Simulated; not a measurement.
# F4O5K2, a composed functional: a self-consistent calculation at fixed positions

Program: an electronic-structure code (development build), plane waves with its own PAW datasets. The cell is a crystal's, with a point defect. It was generated, and needn't be a real material.

## Input

Lengths are in Å, energies in eV and positions fractional. Keys for the starting density, mixing and convergence are left out.

```yaml
crystal:
  lattice:
    - [2.504171, -5.391205, -3.343263]
    - [-0.005544, 2.057585, -3.338064]
    - [6.35783, -0.041029, -0.014904]
  atoms:
    - { symbol: F, position: [0.14872, 0.530235, 0.03827] }
    - { symbol: F, position: [0.647975, 0.00061, 0.060177] }
    - { symbol: F, position: [0.353833, 0.009193, 0.961719] }
    - { symbol: F, position: [0.856494, 0.503662, 0.923571] }
    - { symbol: O, position: [0.419251, 0.506187, 0.316355] }
    - { symbol: O, position: [0.114675, 0.98099, 0.733809] }
    - { symbol: O, position: [0.608907, 0.499391, 0.671973] }
    - { symbol: K, position: [0.018966, 0.522289, 0.464248] }
    - { symbol: K, position: [0.494045, 0.984986, 0.516793] }
    - { symbol: O, position: [0.993483, 0.98582, 0.004291] }
    - { symbol: O, position: [0.496274, 0.540251, 0.003647] }
kpoints:
  mp_grid: { grid: [3, 5, 3], shift: [0.0, 0.0, 0.0] }
magnetization:
  spin_polarized: false
scf:
  occupations: { method: fermi_dirac }
  lower_state_search: "off"
hamiltonian:
  pseudopotentials: { kind: paw }
  xc: { exchange: { rpbe: 0.19, slater: 0.81 }, correlation: pbe }
total_charge: 2
basis:
  ecutwfc: 420
```

## Result

- Free energy: -8864.9246 eV per cell, -805.9022 eV per atom (its zero depends on the PAW datasets)
- Energy extrapolated to zero smearing: -8864.6392 eV per cell
- Valence electrons: 74
- k-points at the start of the run: 23
- Spin: not polarised

Electrons near each atom are the smooth valence density's integral over a sphere (radii in Å: F 0.96, O 0.95, K 1.40). The spheres may overlap, only waves up to 11 Å⁻¹ are summed, and the values aren't ionic charges.

| Atom | Electrons |
|---|---|
| F 1 | 6.31 |
| F 2 | 6.27 |
| F 3 | 6.29 |
| F 4 | 6.28 |
| O 5 | 5.08 |
| O 6 | 5.13 |
| O 7 | 5.06 |
| K 8 | 7.81 |
| K 9 | 7.91 |
| O 10 | 4.96 |
| O 11 | 4.87 |

Long-wave Fourier components of the smooth valence density, as its integral over the cell times exp(-iG·r), in electrons:

| h k l | d, Å | Re | Im |
|---|---|---|---|
| 1 0 0 | 6.327 | -5.03 | -3.99 |
| 0 0 1 | 5.898 | 15.3 | 4.72 |
| 1 0 1 | 5.446 | 1.05 | 3.94 |
| 0 1 0 | 3.921 | -4.76 | 4.65 |
| 1 0 -1 | 3.682 | 5.35 | -3.21 |
| 2 0 1 | 3.359 | -5.00 | 0.69 |
| 1 1 0 | 3.338 | -4.29 | -2.02 |
| 1 -1 0 | 3.328 | -6.43 | -3.46 |
| 0 1 -1 | 3.271 | 3.71 | -3.38 |
| 0 1 1 | 3.260 | 3.83 | 5.10 |
| 1 -1 1 | 3.183 | 15.7 | 3.64 |
| 1 1 1 | 3.181 | 15.8 | 3.47 |
| 2 0 0 | 3.163 | 16.6 | -5.03 |
| 1 0 2 | 3.163 | 3.32 | 4.50 |

This state isn't known to be the ground state.
